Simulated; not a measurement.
# CoF6Pt, a composed functional: a self-consistent calculation at fixed positions

Program: an electronic-structure code (development build), plane waves with its own PAW datasets. The cell is a known structure type with other elements put in, at an estimated volume. It was generated, and needn't be a real material.

## Input

Lengths are in Å, energies in eV and positions fractional. Keys for the starting density, mixing and convergence are left out.

```yaml
crystal:
  lattice:
    - [4.946937, 0.0, 0.0]
    - [-2.473468, 4.284178, 0.0]
    - [-2.473468, 1.428059, 4.575665]
  atoms:
    - { symbol: Co, position: [0.5, 0.5, 0.5] }
    - { symbol: F, position: [0.242, 0.118, 0.751] }
    - { symbol: F, position: [0.882, 0.373, 0.751] }
    - { symbol: F, position: [0.627, 0.758, 0.751] }
    - { symbol: F, position: [0.758, 0.882, 0.249] }
    - { symbol: F, position: [0.118, 0.627, 0.249] }
    - { symbol: F, position: [0.373, 0.242, 0.249] }
    - { symbol: Pt, position: [0.0, 0.0, 0.0] }
kpoints:
  mp_grid: { grid: [5, 5, 4], shift: [0.0, 0.0, 0.0] }
magnetization:
  spin_polarized: false
scf:
  occupations: { method: fermi_dirac }
  lower_state_search: "off"
hamiltonian:
  pseudopotentials: { kind: paw }
  xc: { exchange: r2scan, correlation: pbe }
basis:
  ecutwfc: 500
```

## Result

- Free energy: -22520.3968 eV per cell, -2815.0496 eV per atom (its zero depends on the PAW datasets)
- Energy extrapolated to zero smearing: -22520.3224 eV per cell
- Valence electrons: 77
- k-points at the start of the run: 51
- Spin: not polarised

Electrons near each atom are the smooth valence density's integral over a sphere (radii in Å: Co 1.39, F 0.96, Pt 1.40). The spheres may overlap, only waves up to 11 Å⁻¹ are summed, and the values aren't ionic charges.

| Atom | Electrons |
|---|---|
| Co 1 | 16.86 |
| F 2 | 6.80 |
| F 3 | 6.80 |
| F 4 | 6.80 |
| F 5 | 6.80 |
| F 6 | 6.80 |
| F 7 | 6.80 |
| Pt 8 | 17.85 |

Long-wave Fourier components of the smooth valence density, as its integral over the cell times exp(-iG·r), in electrons:

| h k l | d, Å | Re | Im |
|---|---|---|---|
| 0 0 1 | 4.576 | -0.33 | 0.00 |
| 0 1 0 | 4.090 | 0.24 | 0.00 |
| 1 0 0 | 4.090 | 0.24 | 0.00 |
| 1 -1 -1 | 4.090 | 0.24 | 0.00 |
| 0 1 1 | 3.634 | 30.2 | 0.00 |
| 1 -1 0 | 3.634 | 30.2 | 0.00 |
| 1 0 -1 | 3.634 | 30.2 | 0.00 |
| 0 1 -1 | 2.678 | 17.2 | 0.00 |
| 1 0 1 | 2.678 | 17.2 | 0.00 |
| 1 -1 -2 | 2.678 | 17.2 | 0.00 |
| 1 1 0 | 2.474 | 6.21 | 0.00 |
| 1 -2 -1 | 2.474 | 6.21 | 0.00 |
| 2 -1 -1 | 2.474 | 6.21 | 0.00 |
| 0 1 2 | 2.312 | -3.45 | 0.00 |

This state isn't known to be the ground state.
